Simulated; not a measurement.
# Pd2Si2Tb, r2SCAN: a self-consistent calculation at fixed positions

Program: an electronic-structure code (development build), plane waves with its own PAW datasets. The cell is a known structure type with other elements put in, at an estimated volume. It was generated, and needn't be a real material.

## Input

Lengths are in Å, energies in eV and positions fractional. Keys for the starting density, mixing and convergence are left out.

```yaml
crystal:
  lattice:
    - [0.0, 4.164159, 0.0]
    - [4.164159, 0.0, 0.0]
    - [2.082079, 2.082079, -4.932942]
  atoms:
    - { symbol: Pd, position: [0.75, 0.25, 0.5] }
    - { symbol: Pd, position: [0.25, 0.75, 0.5] }
    - { symbol: Si, position: [0.375, 0.375, 0.25] }
    - { symbol: Si, position: [0.625, 0.625, 0.75] }
    - { symbol: Tb, position: [0.0, 0.0, 0.0] }
kpoints:
  mp_grid: { grid: [5, 5, 4], shift: [0.5, 0.5, 0.5] }
magnetization:
  spin_polarized: false
scf:
  occupations: { method: fermi_dirac }
  lower_state_search: standard
hamiltonian:
  pseudopotentials: { kind: paw }
  xc: r2scan
basis:
  ecutwfc: 500
```

## Result

- Free energy: -25205.6220 eV per cell, -5041.1244 eV per atom (its zero depends on the PAW datasets)
- Energy extrapolated to zero smearing: -25205.5328 eV per cell
- Valence electrons: 63
- k-points at the start of the run: 50 (the crystal's symmetry wasn't imposed)
- Spin: not polarised

Electrons near each atom are the smooth valence density's integral over a sphere (radii in Å: Pd 1.40, Si 1.40, Tb 1.40). The spheres may overlap, only waves up to 11 Å⁻¹ are summed, and the values aren't ionic charges.

| Atom | Electrons |
|---|---|
| Pd 1 | 17.64 |
| Pd 2 | 17.64 |
| Si 3 | 3.71 |
| Si 4 | 3.71 |
| Tb 5 | 16.75 |

Long-wave Fourier components of the smooth valence density, as its integral over the cell times exp(-iG·r), in electrons:

| h k l | d, Å | Re | Im |
|---|---|---|---|
| 0 0 1 | 4.933 | -15.0 | 0.00 |
| 0 1 0 | 3.836 | 11.0 | 0.00 |
| 1 0 0 | 3.836 | 11.0 | 0.00 |
| 0 1 1 | 3.836 | 11.0 | 0.00 |
| 1 0 1 | 3.836 | 11.0 | 0.00 |
| 1 -1 0 | 2.945 | -9.62 | 0.00 |
| 1 1 1 | 2.945 | -9.62 | 0.00 |
| 0 1 -1 | 2.581 | 11.0 | 0.00 |
| 1 0 -1 | 2.581 | 11.0 | 0.00 |
| 0 1 2 | 2.581 | 11.0 | 0.00 |
| 1 0 2 | 2.581 | 11.0 | 0.00 |
| 1 1 0 | 2.528 | 29.9 | 0.00 |
| 1 -1 1 | 2.528 | 29.9 | 0.00 |
| 1 -1 -1 | 2.528 | 29.9 | 0.00 |

This state isn't known to be the ground state.
